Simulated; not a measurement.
# In2BrTe4, PBE: a self-consistent calculation at fixed positions

Program: an electronic-structure code (development build), plane waves with its own PAW datasets. The cell is a known structure type with other elements put in, then strained and with its atoms displaced. It was generated, and needn't be a real material.

## Input

Lengths are in Å, energies in eV and positions fractional. Keys for the starting density, mixing and convergence are left out.

```yaml
crystal:
  lattice:
    - [-0.048335, 6.164705, -0.064249]
    - [6.367899, -0.048335, -0.05309]
    - [3.212864, 3.122424, -6.258099]
  atoms:
    - { symbol: In, position: [0.737706, 0.237097, 0.506259] }
    - { symbol: Br, position: [0.985213, 0.006501, 0.012535] }
    - { symbol: Te, position: [0.378295, 0.406187, 0.727276] }
    - { symbol: Te, position: [0.596455, 0.080046, 0.283517] }
    - { symbol: Te, position: [0.904032, 0.863749, 0.7269] }
    - { symbol: Te, position: [0.13531, 0.640892, 0.27416] }
    - { symbol: In, position: [0.501051, 0.496111, 0.011812] }
kpoints:
  mp_grid: { grid: [4, 3, 3], shift: [0.5, 0.0, 0.5] }
magnetization:
  spin_polarized: false
scf:
  occupations: { method: fermi_dirac }
  lower_state_search: "off"
hamiltonian:
  pseudopotentials: { kind: paw }
  xc: pbe
basis:
  ecutwfc: 420
```

## Result

- Free energy: -41897.6178 eV per cell, -5985.3740 eV per atom (its zero depends on the PAW datasets)
- Energy extrapolated to zero smearing: -41897.5209 eV per cell
- Valence electrons: 97
- k-points at the start of the run: 18
- Spin: not polarised

Electrons near each atom are the smooth valence density's integral over a sphere (radii in Å: In 1.40, Br 1.40, Te 1.40). The spheres may overlap, only waves up to 11 Å⁻¹ are summed, and the values aren't ionic charges.

| Atom | Electrons |
|---|---|
| In 1 | 11.51 |
| Br 2 | 6.10 |
| Te 3 | 14.09 |
| Te 4 | 14.09 |
| Te 5 | 14.11 |
| Te 6 | 14.06 |
| In 7 | 11.48 |

Long-wave Fourier components of the smooth valence density, as its integral over the cell times exp(-iG·r), in electrons:

| h k l | d, Å | Re | Im |
|---|---|---|---|
| 0 0 1 | 6.198 | -3.43 | -0.60 |
| 0 1 1 | 5.703 | -5.45 | 4.61 |
| 0 1 0 | 5.624 | -3.71 | -4.54 |
| 1 0 1 | 5.565 | -5.14 | -6.24 |
| 1 0 0 | 5.473 | -7.00 | 7.08 |
| 1 -1 0 | 4.463 | 4.08 | 0.27 |
| 1 1 1 | 4.394 | 3.58 | -2.10 |
| 1 1 2 | 3.631 | 19.3 | -42.9 |
| 1 -1 1 | 3.627 | 23.5 | 41.1 |
| 1 -1 -1 | 3.616 | 20.3 | -40.8 |
| 1 1 0 | 3.540 | 21.1 | 42.8 |
| 0 1 2 | 3.493 | -4.82 | -10.9 |
| 1 0 2 | 3.466 | -4.99 | 10.9 |
| 0 1 -1 | 3.439 | -7.48 | 11.2 |

This state isn't known to be the ground state.
